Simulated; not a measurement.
# Au2InLu, a composed functional: a self-consistent calculation at fixed positions

Program: an electronic-structure code (development build), plane waves with its own PAW datasets. The cell is strained, with displaced atoms. It was generated, and needn't be a real material.

## Input

Lengths are in Å, energies in eV and positions fractional. Keys for the starting density, mixing and convergence are left out.

```yaml
crystal:
  lattice:
    - [-0.011784, 3.422789, 3.436642]
    - [3.442011, -0.025364, 3.450222]
    - [3.419217, 3.413577, -0.002571]
  atoms:
    - { symbol: Au, position: [0.230572, 0.312179, 0.232023] }
    - { symbol: Au, position: [0.759232, 0.766844, 0.75707] }
    - { symbol: In, position: [0.97413, 0.032747, 0.976177] }
    - { symbol: Lu, position: [0.467981, 0.537673, 0.521879] }
kpoints:
  mp_grid: { grid: [3, 3, 3], shift: [0, 0, 0] }
magnetization:
  spin_polarized: false
scf:
  occupations: { method: fermi_dirac }
hamiltonian:
  pseudopotentials: { kind: paw }
  xc:
    exchange: pbe
    correlation: pbe
    exx: { coeff: 0.371, omega: 0.32 }
basis:
  ecutwfc: 420
```

## Result

The hybrid ran on the mesh above. Its free energy and density were then corrected to a 5×5×5 mesh, by adding the change that a PBE run showed between the two meshes.

- Free energy: -46645.8141 eV per cell, -11661.4535 eV per atom (its zero depends on the PAW datasets)
- Valence electrons: 76
- k-points at the start of the run: 14
- Spin: not polarised

Electrons near each atom are the smooth valence density's integral over a sphere (radii in Å: Au 1.40, In 1.40, Lu 1.40). The spheres may overlap, only waves up to 11 Å⁻¹ are summed, and the values aren't ionic charges.

| Atom | Electrons |
|---|---|
| Au 1 | 17.97 |
| Au 2 | 17.97 |
| In 3 | 11.50 |
| Lu 4 | 22.85 |

Long-wave Fourier components of the smooth valence density, as its integral over the cell times exp(-iG·r), in electrons:

| h k l | d, Å | Re | Im |
|---|---|---|---|
| 0 1 0 | 3.993 | -14.0 | 3.71 |
| 1 0 0 | 3.972 | -7.51 | -2.35 |
| 0 0 1 | 3.958 | -8.03 | 4.16 |
| 1 1 1 | 3.954 | -10.9 | 4.50 |
| 1 1 0 | 3.445 | 1.29 | 4.63 |
| 0 1 1 | 3.436 | 0.01 | -1.68 |
| 1 0 1 | 3.431 | 0.65 | 2.05 |
| 1 -1 0 | 2.440 | 36.9 | 13.6 |
| 1 2 1 | 2.437 | 36.7 | -14.4 |
| 0 1 -1 | 2.437 | 38.2 | -8.73 |
| 1 0 -1 | 2.429 | 38.9 | 4.95 |
| 2 1 1 | 2.425 | 39.1 | -0.76 |
| 1 1 2 | 2.416 | 38.3 | -5.71 |
| 1 2 0 | 2.082 | -5.17 | 0.98 |

This state isn't known to be the ground state.
